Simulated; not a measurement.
# Tm2C2N6H6, PBE: a self-consistent calculation at fixed positions

Program: an electronic-structure code (development build), plane waves with its own PAW datasets. The cell is a known structure type with other elements put in, then strained and with its atoms displaced. It was generated, and needn't be a real material.

## Input

Lengths are in Å, energies in eV and positions fractional. Keys for the starting density, mixing and convergence are left out.

```yaml
crystal:
  lattice:
    - [2.649783, 4.572308, -0.036209]
    - [-2.552708, 4.516256, -0.022667]
    - [-0.017174, -0.04311, 6.634717]
  atoms:
    - { symbol: Tm, position: [0.004206, 0.001692, 0.997964] }
    - { symbol: Tm, position: [0.002392, 0.996682, 0.495492] }
    - { symbol: C, position: [0.32772, 0.337737, 0.24973] }
    - { symbol: C, position: [0.6637, 0.66879, 0.750315] }
    - { symbol: "N", position: [0.316555, 0.079251, 0.250477] }
    - { symbol: "N", position: [0.924086, 0.39801, 0.75431] }
    - { symbol: "N", position: [0.603986, 0.316509, 0.245537] }
    - { symbol: "N", position: [0.68676, 0.91764, 0.747591] }
    - { symbol: "N", position: [0.085669, 0.601289, 0.247152] }
    - { symbol: "N", position: [0.40108, 0.6777, 0.748415] }
    - { symbol: H, position: [0.532288, 0.908154, 0.249803] }
    - { symbol: H, position: [0.085674, 0.440042, 0.754507] }
    - { symbol: H, position: [0.558147, 0.535086, 0.249138] }
    - { symbol: H, position: [0.474538, 0.092812, 0.747696] }
    - { symbol: H, position: [0.90749, 0.564298, 0.25218] }
    - { symbol: H, position: [0.440245, 0.467671, 0.750702] }
kpoints:
  mp_grid: { grid: [4, 4, 3], shift: [0.0, 0.0, 0.0] }
magnetization:
  spin_polarized: false
scf:
  occupations: { method: fermi_dirac }
  lower_state_search: "off"
hamiltonian:
  pseudopotentials: { kind: paw }
  xc: pbe
basis:
  ecutwfc: 420
```

## Result

- Free energy: -28731.5977 eV per cell, -1795.7249 eV per atom (its zero depends on the PAW datasets)
- Energy extrapolated to zero smearing: -28731.2366 eV per cell
- Valence electrons: 90
- k-points at the start of the run: 26
- Spin: not polarised

Electrons near each atom are the smooth valence density's integral over a sphere (radii in Å: Tm 1.40, C 1.06, N 1.02, H 0.66). The spheres may overlap, only waves up to 11 Å⁻¹ are summed, and the values aren't ionic charges.

| Atom | Electrons |
|---|---|
| Tm 1 | 20.92 |
| Tm 2 | 20.92 |
| C 3 | 5.18 |
| C 4 | 5.14 |
| N 5 | 5.38 |
| N 6 | 5.42 |
| N 7 | 5.32 |
| N 8 | 5.40 |
| N 9 | 5.45 |
| N 10 | 5.41 |
| H 11 | 0.96 |
| H 12 | 1.05 |
| H 13 | 0.95 |
| H 14 | 0.97 |
| H 15 | 0.91 |
| H 16 | 1.01 |

Long-wave Fourier components of the smooth valence density, as its integral over the cell times exp(-iG·r), in electrons:

| h k l | d, Å | Re | Im |
|---|---|---|---|
| 0 0 1 | 6.634 | 0.24 | -0.32 |
| 1 0 0 | 4.556 | 30.9 | -0.89 |
| 1 1 0 | 4.543 | 30.8 | -0.50 |
| 0 1 0 | 4.473 | 30.4 | 0.25 |
| 1 0 -1 | 3.775 | 9.80 | 0.09 |
| 1 1 -1 | 3.771 | -9.32 | -0.30 |
| 1 0 1 | 3.737 | -9.45 | -0.39 |
| 1 1 1 | 3.726 | 9.33 | -1.19 |
| 0 1 -1 | 3.712 | 9.06 | -0.38 |
| 0 1 1 | 3.705 | -9.57 | -1.11 |
| 0 0 2 | 3.317 | 2.76 | 1.10 |
| 1 0 -2 | 2.696 | 34.5 | -2.07 |
| 1 1 -2 | 2.696 | 34.2 | -1.56 |
| 1 0 2 | 2.668 | 34.4 | 1.03 |

This state isn't known to be the ground state.
